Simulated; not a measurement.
# Mo2Mn2O8, PBE +U: a self-consistent calculation at fixed positions

Program: an electronic-structure code (development build), plane waves with its own PAW datasets. The cell is a known structure type with other elements put in, at an estimated volume. It was generated, and needn't be a real material.

## Input

Lengths are in Å, energies in eV and positions fractional. Keys for the starting density, mixing and convergence are left out.

```yaml
crystal:
  lattice:
    - [4.75466302, 0.0, 0.0]
    - [0.0, 5.80195855, 0.0]
    - [-0.04560977, 0.0, 5.01577274]
  atoms:
    - { symbol: Mo, position: [0.0, 0.185, 0.25] }
    - { symbol: Mo, position: [0.0, 0.815, 0.75] }
    - { symbol: Mn, position: [0.5, 0.67338, 0.25] }
    - { symbol: Mn, position: [0.5, 0.32662, 0.75] }
    - { symbol: O, position: [0.2179, 0.8928, 0.0646] }
    - { symbol: O, position: [0.7821, 0.8928, 0.4354] }
    - { symbol: O, position: [0.7821, 0.1072, 0.9354] }
    - { symbol: O, position: [0.2179, 0.1072, 0.5646] }
    - { symbol: O, position: [0.2551, 0.3772, 0.1021] }
    - { symbol: O, position: [0.7449, 0.3772, 0.3979] }
    - { symbol: O, position: [0.7449, 0.6228, 0.8979] }
    - { symbol: O, position: [0.2551, 0.6228, 0.6021] }
kpoints:
  mp_grid: { grid: [4, 3, 4], shift: [0.0, 0.0, 0.5] }
magnetization:
  spin_polarized: true
scf:
  occupations: { method: fermi_dirac, width: 0.0127 }
hamiltonian:
  pseudopotentials: { kind: paw }
  xc: pbe
  hubbard: { projectors: atomic, sites: [{ species: Mn, l: d, u_eff: 1.99 }] }
basis:
  ecutwfc: 420
```

## Result

- Free energy: -22250.1585 eV per cell, -1854.1799 eV per atom (its zero depends on the PAW datasets)
- Energy extrapolated to zero smearing: -22250.1585 eV per cell
- Valence electrons: 106
- k-points at the start of the run: 24 (the crystal's symmetry wasn't imposed)
- Spin: collinear
- Total spin moment of the cell: about 0.0 μB

Electrons near each atom are the smooth valence density's integral over a sphere (radii in Å: Mo 1.40, Mn 1.40, O 0.95). The spheres may overlap, only waves up to 11 Å⁻¹ are summed, and the values aren't ionic charges. The spin moments are the program's own, from other spheres that don't overlap.

| Atom | Electrons | Spin moment, μB |
|---|---|---|
| Mo 1 | 13.61 | 0.04 |
| Mo 2 | 13.61 | -0.04 |
| Mn 3 | 14.23 | -3.96 |
| Mn 4 | 14.23 | 3.96 |
| O 5 | 5.72 | 0.00 |
| O 6 | 5.72 | 0.00 |
| O 7 | 5.72 | 0.00 |
| O 8 | 5.72 | 0.00 |
| O 9 | 5.74 | 0.01 |
| O 10 | 5.74 | 0.01 |
| O 11 | 5.74 | -0.01 |
| O 12 | 5.74 | -0.01 |

Long-wave Fourier components of the smooth valence density, as its integral over the cell times exp(-iG·r), in electrons:

| h k l | d, Å | Re | Im |
|---|---|---|---|
| 0 1 0 | 5.802 | -1.64 | 0.00 |
| 1 0 0 | 4.755 | -0.47 | 0.00 |
| 0 1 1 | 3.794 | 0.28 | 0.00 |
| 0 1 -1 | 3.794 | -0.28 | 0.00 |
| 1 1 0 | 3.678 | 21.1 | 0.00 |
| 1 -1 0 | 3.678 | 21.1 | 0.00 |
| 1 1 -1 | 2.976 | 30.7 | 0.00 |
| 1 -1 -1 | 2.976 | -30.7 | 0.00 |
| 1 1 1 | 2.956 | -30.3 | 0.00 |
| 1 -1 1 | 2.956 | 30.3 | 0.00 |
| 0 2 0 | 2.901 | -17.2 | 0.00 |
| 0 2 1 | 2.511 | -8.67 | 0.00 |
| 0 2 -1 | 2.511 | 8.67 | 0.00 |
| 0 0 2 | 2.508 | -15.4 | 0.00 |

This state isn't known to be the ground state.
